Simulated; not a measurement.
# Se2MoCs, PBE: a self-consistent calculation at fixed positions

Program: an electronic-structure code (development build), plane waves with its own PAW datasets. The cell is a known structure type with other elements put in, then strained and with its atoms displaced. It was generated, and needn't be a real material.

## Input

Lengths are in Å, energies in eV and positions fractional. Keys for the starting density, mixing and convergence are left out.

```yaml
crystal:
  lattice:
    - [0.048002, 4.034432, 0.017498]
    - [3.452098, -1.975641, 0.001502]
    - [-1.156051, 1.96935, -7.868368]
  atoms:
    - { symbol: Se, position: [0.776526, 0.749551, 0.18017] }
    - { symbol: Se, position: [0.220338, 0.272304, 0.818046] }
    - { symbol: Mo, position: [0.502211, 0.992325, 0.997824] }
    - { symbol: Cs, position: [0.992776, 0.497491, 0.508077] }
kpoints:
  mp_grid: { grid: [5, 5, 3], shift: [0.0, 0.0, 0.0] }
magnetization:
  spin_polarized: false
scf:
  occupations: { method: fermi_dirac }
  lower_state_search: "off"
hamiltonian:
  pseudopotentials: { kind: paw }
  xc: pbe
basis:
  ecutwfc: 420
```

## Result

- Free energy: -21566.4328 eV per cell, -5391.6082 eV per atom (its zero depends on the PAW datasets)
- Energy extrapolated to zero smearing: -21566.3413 eV per cell
- Valence electrons: 55
- k-points at the start of the run: 38
- Spin: not polarised

Electrons near each atom are the smooth valence density's integral over a sphere (radii in Å: Se 1.40, Mo 1.40, Cs 1.40). The spheres may overlap, only waves up to 11 Å⁻¹ are summed, and the values aren't ionic charges.

| Atom | Electrons |
|---|---|
| Se 1 | 15.04 |
| Se 2 | 15.06 |
| Mo 3 | 12.30 |
| Cs 4 | 6.72 |

Long-wave Fourier components of the smooth valence density, as its integral over the cell times exp(-iG·r), in electrons:

| h k l | d, Å | Re | Im |
|---|---|---|---|
| 0 0 1 | 7.873 | 17.9 | 0.62 |
| 0 0 2 | 3.937 | -2.38 | -0.39 |
| 1 0 0 | 3.492 | -0.73 | 0.34 |
| 0 1 0 | 3.436 | 3.21 | 0.48 |
| 1 -1 1 | 3.414 | -0.57 | 0.72 |
| 1 0 1 | 3.369 | 10.4 | 0.37 |
| 0 1 -1 | 3.339 | -9.59 | 2.16 |
| 1 -1 0 | 3.318 | 10.4 | 2.20 |
| 1 0 -1 | 3.041 | -28.8 | -0.15 |
| 0 1 1 | 2.988 | 29.6 | -0.81 |
| 1 -1 2 | 2.975 | -28.1 | -1.10 |
| 1 0 2 | 2.812 | 8.65 | 0.05 |
| 0 1 -2 | 2.807 | -10.2 | 1.06 |
| 1 -1 -1 | 2.794 | 8.44 | 1.71 |

This state isn't known to be the ground state.
